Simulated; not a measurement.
# Ca2In3P4, r2SCAN: a self-consistent calculation at fixed positions

Program: an electronic-structure code (development build), plane waves with its own PAW datasets. The cell is a crystal's, with a point defect. It was generated, and needn't be a real material.

## Input

Lengths are in Å, energies in eV and positions fractional. Keys for the starting density, mixing and convergence are left out.

```yaml
crystal:
  lattice:
    - [1.861107, 3.404301, -0.07687]
    - [-2.026437, 3.499754, 0.000864]
    - [-0.336451, -0.18993, 17.93274]
  atoms:
    - { symbol: Ca, position: [0.999228, 0.996356, 0.50207] }
    - { symbol: Ca, position: [0.005555, 0.00355, 0.998826] }
    - { symbol: In, position: [0.692251, 0.662385, 0.331829] }
    - { symbol: In, position: [0.33494, 0.315487, 0.837493] }
    - { symbol: In, position: [0.653936, 0.663251, 0.164429] }
    - { symbol: P, position: [0.330825, 0.326923, 0.398449] }
    - { symbol: P, position: [0.673523, 0.669845, 0.896829] }
    - { symbol: P, position: [0.340085, 0.331213, 0.104931] }
    - { symbol: P, position: [0.65662, 0.676459, 0.601201] }
kpoints:
  mp_grid: { grid: [5, 5, 1], shift: [0.5, 0.5, 0.5] }
magnetization:
  spin_polarized: false
scf:
  occupations: { method: fermi_dirac }
  lower_state_search: "off"
hamiltonian:
  pseudopotentials: { kind: paw }
  xc: r2scan
basis:
  ecutwfc: 500
```

## Result

- Free energy: -23518.4148 eV per cell, -2613.1572 eV per atom (its zero depends on the PAW datasets)
- Energy extrapolated to zero smearing: -23518.3324 eV per cell
- Valence electrons: 79
- k-points at the start of the run: 13
- Spin: not polarised

Electrons near each atom are the smooth valence density's integral over a sphere (radii in Å: Ca 1.40, In 1.40, P 1.39). The spheres may overlap, only waves up to 11 Å⁻¹ are summed, and the values aren't ionic charges.

| Atom | Electrons |
|---|---|
| Ca 1 | 8.49 |
| Ca 2 | 8.47 |
| In 3 | 11.52 |
| In 4 | 11.54 |
| In 5 | 11.58 |
| P 6 | 4.66 |
| P 7 | 4.70 |
| P 8 | 4.71 |
| P 9 | 4.03 |

Long-wave Fourier components of the smooth valence density, as its integral over the cell times exp(-iG·r), in electrons:

| h k l | d, Å | Re | Im |
|---|---|---|---|
| 0 0 1 | 17.919 | 6.77 | -11.0 |
| 0 0 2 | 8.959 | 5.76 | 10.2 |
| 0 0 3 | 5.973 | -11.2 | 1.26 |
| 0 0 4 | 4.480 | -12.0 | -8.32 |
| 0 0 5 | 3.584 | 2.19 | 7.76 |
| 0 1 0 | 3.456 | -4.29 | 6.63 |
| 1 1 0 | 3.448 | -6.14 | -7.60 |
| 0 1 1 | 3.409 | 12.0 | 0.89 |
| 1 1 -1 | 3.401 | 11.5 | -0.93 |
| 0 1 -1 | 3.379 | -15.9 | -8.93 |
| 1 1 1 | 3.372 | -15.1 | 5.82 |
| 1 0 0 | 3.314 | -4.25 | 7.09 |
| 1 0 -1 | 3.285 | -16.9 | -7.16 |
| 0 1 2 | 3.251 | 23.1 | -6.45 |

This state isn't known to be the ground state.
